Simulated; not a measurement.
# O8S2Cd2, r2SCAN with spin-orbit coupling: a self-consistent calculation at fixed positions

Program: an electronic-structure code (development build), plane waves with its own PAW datasets. The cell is a known structure type with other elements put in, at an estimated volume. It was generated, and needn't be a real material.

## Input

Lengths are in Å, energies in eV and positions fractional. Keys for the starting density, mixing and convergence are left out.

```yaml
crystal:
  lattice:
    - [4.811265, 0.0, 0.0]
    - [0.0, 4.845502, 0.0]
    - [0.0, 0.0, 6.617894]
  atoms:
    - { symbol: O, position: [0.7124, 0.0393, 0.0] }
    - { symbol: O, position: [0.2876, 0.5393, 0.5] }
    - { symbol: S, position: [0.6745, 0.7444, 0.0] }
    - { symbol: S, position: [0.3255, 0.2444, 0.5] }
    - { symbol: O, position: [0.8104, 0.6061, 0.1791] }
    - { symbol: O, position: [0.8104, 0.6061, 0.8209] }
    - { symbol: O, position: [0.1896, 0.1061, 0.6791] }
    - { symbol: O, position: [0.1896, 0.1061, 0.3209] }
    - { symbol: Cd, position: [0.17242, 0.25, 0.0] }
    - { symbol: Cd, position: [0.82758, 0.75, 0.5] }
    - { symbol: O, position: [0.3709, 0.682, 0.0] }
    - { symbol: O, position: [0.6291, 0.182, 0.5] }
kpoints:
  mp_grid: { grid: [4, 4, 3], shift: [0.0, 0.0, 0.5] }
magnetization:
  noncollinear: true
  spin_orbit: true
scf:
  occupations: { method: fermi_dirac }
hamiltonian:
  pseudopotentials: { kind: paw_fr }
  xc: r2scan
basis:
  ecutwfc: 500
```

## Result

- Free energy: -22876.9624 eV per cell, -1906.4135 eV per atom (its zero depends on the PAW datasets)
- Energy extrapolated to zero smearing: -22876.9624 eV per cell
- Valence electrons: 100
- k-points at the start of the run: 18
- Spin: spinor wavefunctions, with every site's spin moment under 0.01 μB

Electrons near each atom are the smooth valence density's integral over a sphere (radii in Å: O 0.95, S 1.32, Cd 1.40). The spheres may overlap, only waves up to 11 Å⁻¹ are summed, and the values aren't ionic charges.

| Atom | Electrons |
|---|---|
| O 1 | 6.00 |
| O 2 | 6.00 |
| S 3 | 9.97 |
| S 4 | 9.97 |
| O 5 | 5.93 |
| O 6 | 5.93 |
| O 7 | 5.93 |
| O 8 | 5.93 |
| Cd 9 | 18.45 |
| Cd 10 | 18.45 |
| O 11 | 5.94 |
| O 12 | 5.94 |

Long-wave Fourier components of the smooth valence density, as its integral over the cell times exp(-iG·r), in electrons:

| h k l | d, Å | Re | Im |
|---|---|---|---|
| 1 0 0 | 4.811 | 10.0 | 0.00 |
| 0 1 1 | 3.910 | -1.50 | -12.1 |
| 0 1 -1 | 3.910 | -1.50 | -12.1 |
| 1 0 1 | 3.892 | 0.00 | -10.9 |
| 1 0 -1 | 3.892 | 0.00 | -10.9 |
| 1 1 0 | 3.414 | -32.6 | -2.25 |
| 1 -1 0 | 3.414 | 32.6 | -2.25 |
| 0 0 2 | 3.309 | 40.4 | 0.00 |
| 1 1 1 | 3.034 | -1.69 | -18.1 |
| 1 1 -1 | 3.034 | -1.69 | -18.1 |
| 1 -1 1 | 3.034 | -1.69 | 18.1 |
| 1 -1 -1 | 3.034 | -1.69 | 18.1 |
| 1 0 2 | 2.726 | -1.59 | 0.00 |
| 1 0 -2 | 2.726 | -1.59 | 0.00 |

This state isn't known to be the ground state.
